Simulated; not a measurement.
# FeCl2, PBE0: a self-consistent calculation at fixed positions

Program: an electronic-structure code (development build), plane waves with its own PAW datasets. The cell is a known structure type with other elements put in, at an estimated volume. It was generated, and needn't be a real material.

## Input

Lengths are in Å, energies in eV and positions fractional. Keys for the starting density, mixing and convergence are left out.

```yaml
crystal:
  lattice:
    - [3.667341, 0.0, 0.0]
    - [-1.83367, 3.176013, 0.0]
    - [0.0, 0.0, 6.050335]
  atoms:
    - { symbol: Fe, position: [0.0, 0.0, 0.0] }
    - { symbol: Cl, position: [0.33333, 0.66667, 0.25] }
    - { symbol: Cl, position: [0.66667, 0.33333, 0.75] }
kpoints:
  mp_grid: { grid: [4, 4, 2], shift: [0, 0, 0] }
magnetization:
  spin_polarized: false
scf:
  occupations: { method: cold, width: 0.0493 }
hamiltonian:
  pseudopotentials: { kind: paw }
  xc: pbe0
basis:
  ecutwfc: 420
```

## Result

The hybrid ran on the mesh above. Its free energy and density were then corrected to a 6×6×3 mesh, by adding the change that a PBE run showed between the two meshes.

- Free energy: -6640.9492 eV per cell, -2213.6497 eV per atom (its zero depends on the PAW datasets)
- Valence electrons: 30
- k-points at the start of the run: 8
- Spin: not polarised

Electrons near each atom are the smooth valence density's integral over a sphere (radii in Å: Fe 1.40, Cl 1.28). The spheres may overlap, only waves up to 11 Å⁻¹ are summed, and the values aren't ionic charges.

| Atom | Electrons |
|---|---|
| Fe 1 | 14.90 |
| Cl 2 | 6.16 |
| Cl 3 | 6.16 |

Long-wave Fourier components of the smooth valence density, as the integral over the cell of the density times exp(-iG·r), in electrons:

| h k l | d, Å | Re | Im |
|---|---|---|---|
| 0 0 1 | 6.050 | 14.4 | 0.00 |
| 0 1 0 | 3.176 | 7.89 | 0.00 |
| 1 -1 0 | 3.176 | 7.89 | 0.00 |
| 1 0 0 | 3.176 | 7.89 | 0.00 |
| 0 0 2 | 3.025 | 4.35 | 0.00 |
| 0 1 1 | 2.812 | 16.3 | 0.00 |
| 0 1 -1 | 2.812 | 5.42 | 0.00 |
| 1 0 1 | 2.812 | 5.42 | 0.00 |
| 1 0 -1 | 2.812 | 16.3 | 0.00 |
| 1 -1 1 | 2.812 | 16.3 | 0.00 |
| 1 -1 -1 | 2.812 | 5.42 | 0.00 |
| 0 1 2 | 2.191 | 11.0 | 0.00 |
| 0 1 -2 | 2.191 | 10.9 | 0.00 |
| 1 0 2 | 2.191 | 10.9 | 0.00 |

This state isn't known to be the ground state. Spin polarisation was switched off, and a magnetic state may lie much lower.
